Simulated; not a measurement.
# WNi, PBE +U: a self-consistent calculation at fixed positions

Program: an electronic-structure code (development build), plane waves with its own PAW datasets. The cell is a known structure type with other elements put in, at an estimated volume. It was generated, and needn't be a real material.

## Input

Lengths are in Å, energies in eV and positions fractional. Keys for the starting density, mixing and convergence are left out.

```yaml
crystal:
  lattice:
    - [3.09275223, 0.0, 0.0]
    - [-1.54637611, 2.67840658, 0.0]
    - [0.0, 0.0, 3.01673501]
  atoms:
    - { symbol: W, position: [0.0, 0.0, 0.0] }
    - { symbol: Ni, position: [0.66667, 0.33333, 0.5] }
kpoints:
  mp_grid: { grid: [7, 7, 6], shift: [0.0, 0.0, 0.0] }
magnetization:
  spin_polarized: true
  magnetic_field: 5.6
scf:
  occupations: { method: fermi_dirac }
hamiltonian:
  pseudopotentials: { kind: paw }
  xc: pbe
  hubbard:
    projectors: all-electron-ortho-atomic
    sites: [{ species: Ni, l: d, u_eff: 4.29 }]
basis:
  ecutwfc: 420
```

## Result

- Free energy: -16219.8724 eV per cell, -8109.9362 eV per atom (its zero depends on the PAW datasets)
- Energy extrapolated to zero smearing: -16219.8225 eV per cell
- Valence electrons: 32
- k-points at the start of the run: 32
- Spin: collinear
- Total spin moment of the cell: about 0.2 μB

Electrons near each atom are the smooth valence density's integral over a sphere (radii in Å: W 1.40, Ni 1.38). The spheres may overlap, only waves up to 11 Å⁻¹ are summed, and the values aren't ionic charges. The spin moments are the program's own, from other spheres that don't overlap.

| Atom | Electrons | Spin moment, μB |
|---|---|---|
| W 1 | 12.90 | 0.08 |
| Ni 2 | 18.97 | 0.11 |

Eigenvalues of the Hubbard occupation matrices (spin up; spin down):

- Ni 2 3d: 0.86 0.86 0.90 0.90 0.96; 0.85 0.85 0.88 0.88 0.92

Long-wave Fourier components of the smooth valence density, as the integral over the cell of the density times exp(-iG·r), in electrons:

| h k l | d, Å | Re | Im |
|---|---|---|---|
| 0 0 1 | 3.017 | -6.32 | 0.00 |
| 1 0 0 | 2.678 | -0.09 | 11.2 |
| 1 -1 0 | 2.678 | -0.09 | -11.2 |
| 0 1 0 | 2.678 | -0.09 | -11.2 |
| 0 1 1 | 2.003 | 9.15 | 9.06 |
| 0 1 -1 | 2.003 | 9.15 | 9.06 |
| 1 0 1 | 2.003 | 9.15 | -9.06 |
| 1 0 -1 | 2.003 | 9.15 | -9.06 |
| 1 -1 1 | 2.003 | 9.15 | 9.06 |
| 1 -1 -1 | 2.003 | 9.15 | 9.06 |
| 1 1 0 | 1.546 | 10.2 | 0.00 |
| 1 -2 0 | 1.546 | 10.2 | 0.00 |
| 2 -1 0 | 1.546 | 10.2 | 0.00 |
| 0 0 2 | 1.508 | 9.71 | 0.00 |

This state isn't known to be the ground state.
